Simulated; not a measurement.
# Au2Pr2, PBE +U: a self-consistent calculation at fixed positions

Program: an electronic-structure code (development build), plane waves with its own PAW datasets. The cell is a known structure type with other elements put in, at an estimated volume. It was generated, and needn't be a real material.

## Input

Lengths are in Å, energies in eV and positions fractional. Keys for the starting density, mixing and convergence are left out.

```yaml
crystal:
  lattice:
    - [3.70904543, 3.70904543, 0.0]
    - [0.0, 3.70904543, 3.70904543]
    - [3.70904543, 0.0, 3.70904543]
  atoms:
    - { symbol: Au, position: [0.0, 0.0, 0.0] }
    - { symbol: Au, position: [0.5, 0.5, 0.5] }
    - { symbol: Pr, position: [0.25, 0.25, 0.25], spin: 2.0 }
    - { symbol: Pr, position: [0.75, 0.75, 0.75], spin: 2.0 }
kpoints:
  mp_grid: { grid: [4, 4, 4], shift: [0.0, 0.0, 0.0] }
magnetization:
  spin_polarized: true
scf:
  occupations: { method: fermi_dirac, width: 0.0363 }
hamiltonian:
  pseudopotentials: { kind: paw }
  xc: pbe
  hubbard:
    projectors: all-electron-ortho-atomic
    sites: [{ species: Pr, l: f, u_eff: 2.92 }]
basis:
  ecutwfc: 420
```

## Result

- Free energy: -40169.7858 eV per cell, -10042.4464 eV per atom (its zero depends on the PAW datasets)
- Energy extrapolated to zero smearing: -40169.7797 eV per cell
- Valence electrons: 64
- k-points at the start of the run: 36 (the crystal's symmetry wasn't imposed)
- Spin: collinear
- Total spin moment of the cell: about 4.3 μB

Electrons near each atom are the smooth valence density's integral over a sphere (radii in Å: Au 1.40, Pr 1.40). The spheres may overlap, only waves up to 11 Å⁻¹ are summed, and the values aren't ionic charges. The spin moments are the program's own, from other spheres that don't overlap.

| Atom | Electrons | Spin moment, μB |
|---|---|---|
| Au 1 | 17.87 | -0.01 |
| Au 2 | 17.87 | -0.01 |
| Pr 3 | 10.38 | 2.07 |
| Pr 4 | 10.38 | 2.07 |

Long-wave Fourier components of the smooth valence density, as its integral over the cell times exp(-iG·r), in electrons:

| h k l | d, Å | Re | Im |
|---|---|---|---|
| 1 0 1 | 3.709 | 13.2 | 0.00 |
| 0 1 1 | 3.709 | 13.1 | 0.00 |
| 1 1 0 | 3.709 | 13.2 | 0.00 |
| 1 1 2 | 2.623 | 29.4 | 0.00 |
| 1 -1 0 | 2.623 | 29.4 | 0.00 |
| 2 1 1 | 2.623 | 29.4 | 0.00 |
| 0 1 -1 | 2.623 | 29.4 | 0.00 |
| 1 0 -1 | 2.623 | 29.4 | 0.00 |
| 1 2 1 | 2.623 | 29.4 | 0.00 |
| 0 0 2 | 2.141 | 9.53 | 0.00 |
| 0 2 0 | 2.141 | 9.53 | 0.00 |
| 2 0 0 | 2.141 | 9.53 | 0.00 |
| 2 2 2 | 2.141 | 9.53 | 0.00 |
| 2 0 2 | 1.855 | 16.0 | 0.00 |

This state isn't known to be the ground state. An open f shell has many self-consistent states, and a run often ends in a higher one.
